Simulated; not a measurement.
# Au3RbSe2, a composed functional: a self-consistent calculation at fixed positions

Program: an electronic-structure code (development build), plane waves with its own PAW datasets. The cell is strained, with displaced atoms. It was generated, and needn't be a real material.

## Input

Lengths are in Å, energies in eV and positions fractional. Keys for the starting density, mixing and convergence are left out.

```yaml
crystal:
  lattice:
    - [6.015255, -0.041668, -0.027132]
    - [-3.043713, 5.271652, -0.079633]
    - [-0.02319, -0.091982, 5.232226]
  atoms:
    - { symbol: Au, position: [0.480338, 0.000949, 0.991371] }
    - { symbol: Au, position: [0.007607, 0.497775, 0.000199] }
    - { symbol: Au, position: [0.469018, 0.490298, 0.004367] }
    - { symbol: Rb, position: [0.000163, 0.015539, 0.498185] }
    - { symbol: Se, position: [0.664888, 0.326784, 0.316506] }
    - { symbol: Se, position: [0.352102, 0.692341, 0.693211] }
kpoints:
  mp_grid: { grid: [2, 2, 2], shift: [0, 0, 0] }
magnetization:
  spin_polarized: false
scf:
  occupations: { method: gaussian, width: 0.0357 }
hamiltonian:
  pseudopotentials: { kind: paw }
  xc:
    exchange: pbe
    correlation: pbe
    exx: { coeff: 0.321, omega: 0.246 }
basis:
  ecutwfc: 420
```

## Result

The hybrid ran on the mesh above. Its free energy and density were then corrected to a 4×4×4 mesh, by adding the change that a PBE run showed between the two meshes.

- Free energy: -53674.1871 eV per cell, -8945.6979 eV per atom (its zero depends on the PAW datasets)
- Valence electrons: 98
- k-points at the start of the run: 8
- Spin: not polarised

Electrons near each atom are the smooth valence density's integral over a sphere (radii in Å: Au 1.40, Rb 1.40, Se 1.40). The spheres may overlap, only waves up to 11 Å⁻¹ are summed, and the values aren't ionic charges.

| Atom | Electrons |
|---|---|
| Au 1 | 18.15 |
| Au 2 | 17.95 |
| Au 3 | 17.96 |
| Rb 4 | 7.46 |
| Se 5 | 15.27 |
| Se 6 | 15.53 |

Long-wave Fourier components of the smooth valence density, as the integral over the cell of the density times exp(-iG·r), in electrons:

| h k l | d, Å | Re | Im |
|---|---|---|---|
| 1 -1 0 | 5.250 | -24.3 | 1.59 |
| 0 1 0 | 5.248 | -20.9 | -1.27 |
| 0 0 1 | 5.230 | 30.9 | 0.65 |
| 1 0 0 | 5.187 | -24.4 | -5.01 |
| 0 1 -1 | 3.772 | 5.55 | -2.44 |
| 1 0 -1 | 3.731 | -32.3 | -4.26 |
| 1 -1 1 | 3.723 | -33.0 | -0.39 |
| 1 -1 -1 | 3.688 | 5.06 | 2.45 |
| 0 1 1 | 3.640 | -35.3 | 1.99 |
| 1 0 1 | 3.637 | 5.37 | -7.40 |
| 1 -2 0 | 3.043 | 14.0 | -1.11 |
| 2 -1 0 | 3.007 | 14.3 | -0.18 |
| 1 1 0 | 3.006 | 13.3 | -0.85 |
| 1 -2 1 | 2.660 | -23.8 | -4.31 |

This state isn't known to be the ground state.
